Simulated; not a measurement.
# Cr4Fe2, PBE: a self-consistent calculation at fixed positions

Program: an electronic-structure code (development build), plane waves with its own PAW datasets. The cell is a known structure type with other elements put in, at an estimated volume. It was generated, and needn't be a real material.

## Input

Lengths are in Å, energies in eV and positions fractional. Keys for the starting density, mixing and convergence are left out.

```yaml
crystal:
  lattice:
    - [0.0, 0.0, 4.429287]
    - [2.718275, -2.718275, 2.214644]
    - [2.718275, 2.718275, -2.214644]
  atoms:
    - { symbol: Cr, position: [0.66, 0.5, 0.82] }
    - { symbol: Cr, position: [0.16, 0.18, 0.5] }
    - { symbol: Cr, position: [0.34, 0.5, 0.18] }
    - { symbol: Cr, position: [0.84, 0.82, 0.5] }
    - { symbol: Fe, position: [0.25, 0.0, 0.0] }
    - { symbol: Fe, position: [0.75, 0.0, 0.0] }
kpoints:
  mp_grid: { grid: [5, 5, 5], shift: [0.0, 0.5, 0.5] }
magnetization:
  spin_polarized: false
scf:
  occupations: { method: fermi_dirac }
  lower_state_search: "off"
hamiltonian:
  pseudopotentials: { kind: paw }
  xc: pbe
basis:
  ecutwfc: 420
```

## Result

- Free energy: -22470.3468 eV per cell, -3745.0578 eV per atom (its zero depends on the PAW datasets)
- Energy extrapolated to zero smearing: -22470.2259 eV per cell
- Valence electrons: 88
- k-points at the start of the run: 18
- Spin: not polarised

Electrons near each atom are the smooth valence density's integral over a sphere (radii in Å: Cr 1.40, Fe 1.40). The spheres may overlap, only waves up to 11 Å⁻¹ are summed, and the values aren't ionic charges.

| Atom | Electrons |
|---|---|
| Cr 1 | 14.01 |
| Cr 2 | 14.01 |
| Cr 3 | 14.01 |
| Cr 4 | 14.01 |
| Fe 5 | 17.15 |
| Fe 6 | 17.15 |

Long-wave Fourier components of the smooth valence density, as its integral over the cell times exp(-iG·r), in electrons:

| h k l | d, Å | Re | Im |
|---|---|---|---|
| 0 0 1 | 3.844 | 13.4 | 0.00 |
| 0 1 0 | 3.844 | 13.4 | 0.00 |
| 0 1 1 | 2.718 | 6.64 | 0.00 |
| 0 1 -1 | 2.718 | 6.64 | 0.00 |
| 2 1 -1 | 2.215 | 10.7 | 0.00 |
| 1 0 -2 | 2.131 | 21.4 | 0.00 |
| 1 1 1 | 2.131 | 21.4 | 0.00 |
| 1 -1 -1 | 2.131 | -21.4 | 0.00 |
| 1 0 1 | 2.131 | -21.4 | 0.00 |
| 1 1 -2 | 2.131 | -21.4 | 0.00 |
| 1 2 0 | 2.131 | -21.4 | 0.00 |
| 1 2 -1 | 2.131 | 21.4 | 0.00 |
| 1 -1 0 | 2.131 | 21.4 | 0.00 |
| 0 0 2 | 1.922 | 20.5 | 0.00 |

This state isn't known to be the ground state.
